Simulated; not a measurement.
# CuO2CrP4W2, LDA: a self-consistent calculation at fixed positions

Program: an electronic-structure code (development build), plane waves with its own PAW datasets. The cell is a stack of two films. It was generated, and needn't be a real material.

## Input

Lengths are in Å, energies in eV and positions fractional. Keys for the starting density, mixing and convergence are left out.

```yaml
crystal:
  lattice:
    - [6.471036, -0.001491, -0.037341]
    - [-0.381801, 3.098493, -0.00767]
    - [-0.043037, -0.023823, 7.413943]
  atoms:
    - { symbol: Cu, position: [0.851891, 0.91774, 0.054607] }
    - { symbol: O, position: [0.127014, 0.901131, 0.099985] }
    - { symbol: O, position: [0.442278, 0.375455, 0.273624] }
    - { symbol: Cr, position: [0.351214, 0.434934, 0.022058] }
    - { symbol: P, position: [0.600644, 0.931224, 0.550673] }
    - { symbol: P, position: [0.610469, 0.529675, 0.816548] }
    - { symbol: P, position: [0.180947, 0.702978, 0.864385] }
    - { symbol: P, position: [0.981963, 0.750633, 0.489171] }
    - { symbol: W, position: [0.308091, 0.312946, 0.599603] }
    - { symbol: W, position: [0.864338, 0.18335, 0.711964] }
kpoints:
  mp_grid: { grid: [3, 6, 3], shift: [0.5, 0.5, 0.0] }
magnetization:
  spin_polarized: false
scf:
  occupations: { method: fermi_dirac }
  lower_state_search: "off"
hamiltonian:
  pseudopotentials: { kind: paw }
  xc: lda
basis:
  ecutwfc: 420
```

## Result

- Free energy: -34144.8534 eV per cell, -3414.4853 eV per atom (its zero depends on the PAW datasets)
- Energy extrapolated to zero smearing: -34144.7443 eV per cell
- Valence electrons: 93
- k-points at the start of the run: 27
- Spin: not polarised

Electrons near each atom are the smooth valence density's integral over a sphere (radii in Å: Cu 1.40, O 0.95, Cr 1.40, P 1.39, W 1.40). The spheres may overlap, only waves up to 11 Å⁻¹ are summed, and the values aren't ionic charges.

| Atom | Electrons |
|---|---|
| Cu 1 | 18.68 |
| O 2 | 5.61 |
| O 3 | 5.39 |
| Cr 4 | 14.18 |
| P 5 | 5.20 |
| P 6 | 5.27 |
| P 7 | 5.80 |
| P 8 | 4.72 |
| W 9 | 12.51 |
| W 10 | 13.23 |

Long-wave Fourier components of the smooth valence density, as its integral over the cell times exp(-iG·r), in electrons:

| h k l | d, Å | Re | Im |
|---|---|---|---|
| 0 0 1 | 7.413 | 16.8 | 10.5 |
| 1 0 0 | 6.422 | 4.69 | -2.37 |
| 1 0 -1 | 4.884 | 10.1 | 0.76 |
| 1 0 1 | 4.825 | 3.67 | 5.97 |
| 0 0 2 | 3.707 | 16.2 | -25.5 |
| 1 0 -2 | 3.228 | 2.45 | 2.48 |
| 2 0 0 | 3.211 | -9.13 | 30.4 |
| 1 0 2 | 3.193 | 2.77 | -11.8 |
| 0 1 0 | 3.098 | 3.88 | -6.26 |
| 2 0 -1 | 2.960 | -4.72 | 18.0 |
| 1 -1 0 | 2.935 | 28.9 | 9.91 |
| 2 0 1 | 2.933 | -6.09 | 5.82 |
| 0 1 -1 | 2.865 | -3.19 | 13.3 |
| 0 1 1 | 2.852 | 14.5 | 8.81 |

This state isn't known to be the ground state.
